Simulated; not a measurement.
# Ni2F4, r2SCAN: a self-consistent calculation at fixed positions

Program: an electronic-structure code (development build), plane waves with its own PAW datasets. The cell matches entry 9009077 of the Crystallography Open Database, at 1.012 times its volume per atom.

## Input

Lengths are in Å, energies in eV and positions fractional. Keys for the starting density, mixing and convergence are left out.

```yaml
crystal:
  lattice:
    - [4.669103, 0.0, 0.0]
    - [0.0, 4.669103, 0.0]
    - [0.0, 0.0, 3.095869]
  atoms:
    - { symbol: Ni, position: [0.0, 0.0, 0.0] }
    - { symbol: Ni, position: [0.5, 0.5, 0.5] }
    - { symbol: F, position: [0.302, 0.302, 0.0] }
    - { symbol: F, position: [0.198, 0.802, 0.5] }
    - { symbol: F, position: [0.698, 0.698, 0.0] }
    - { symbol: F, position: [0.802, 0.198, 0.5] }
kpoints:
  mp_grid: { grid: [4, 4, 6], shift: [0.5, 0.5, 0.0] }
magnetization:
  spin_polarized: false
scf:
  occupations: { method: cold, width: 0.241 }
  lower_state_search: "off"
hamiltonian:
  pseudopotentials: { kind: paw }
  xc: r2scan
basis:
  ecutwfc: 500
```

## Result

- Free energy: -14928.1451 eV per cell, -2488.0242 eV per atom (its zero depends on the PAW datasets)
- Energy extrapolated to zero smearing: -14928.1426 eV per cell
- Valence electrons: 64
- k-points at the start of the run: 12
- Spin: not polarised

Electrons near each atom are the smooth valence density's integral over a sphere (radii in Å: Ni 1.38, F 0.96). The spheres may overlap, only waves up to 11 Å⁻¹ are summed, and the values aren't ionic charges.

| Atom | Electrons |
|---|---|
| Ni 1 | 17.58 |
| Ni 2 | 17.58 |
| F 3 | 6.72 |
| F 4 | 6.72 |
| F 5 | 6.72 |
| F 6 | 6.72 |

Long-wave Fourier components of the smooth valence density, as its integral over the cell times exp(-iG·r), in electrons:

| h k l | d, Å | Re | Im |
|---|---|---|---|
| 1 1 0 | 3.302 | 30.3 | 0.00 |
| 1 -1 0 | 3.302 | 30.3 | 0.00 |
| 0 1 1 | 2.580 | 18.6 | 0.00 |
| 0 1 -1 | 2.580 | 18.6 | 0.00 |
| 1 0 1 | 2.580 | 18.6 | 0.00 |
| 1 0 -1 | 2.580 | 18.6 | 0.00 |
| 0 2 0 | 2.335 | 8.96 | 0.00 |
| 2 0 0 | 2.335 | 8.96 | 0.00 |
| 1 1 1 | 2.258 | -16.1 | 0.00 |
| 1 1 -1 | 2.258 | -16.1 | 0.00 |
| 1 -1 1 | 2.258 | 16.1 | 0.00 |
| 1 -1 -1 | 2.258 | 16.1 | 0.00 |
| 1 2 0 | 2.088 | 9.62 | 0.00 |
| 1 -2 0 | 2.088 | -9.62 | 0.00 |

This state isn't known to be the ground state.
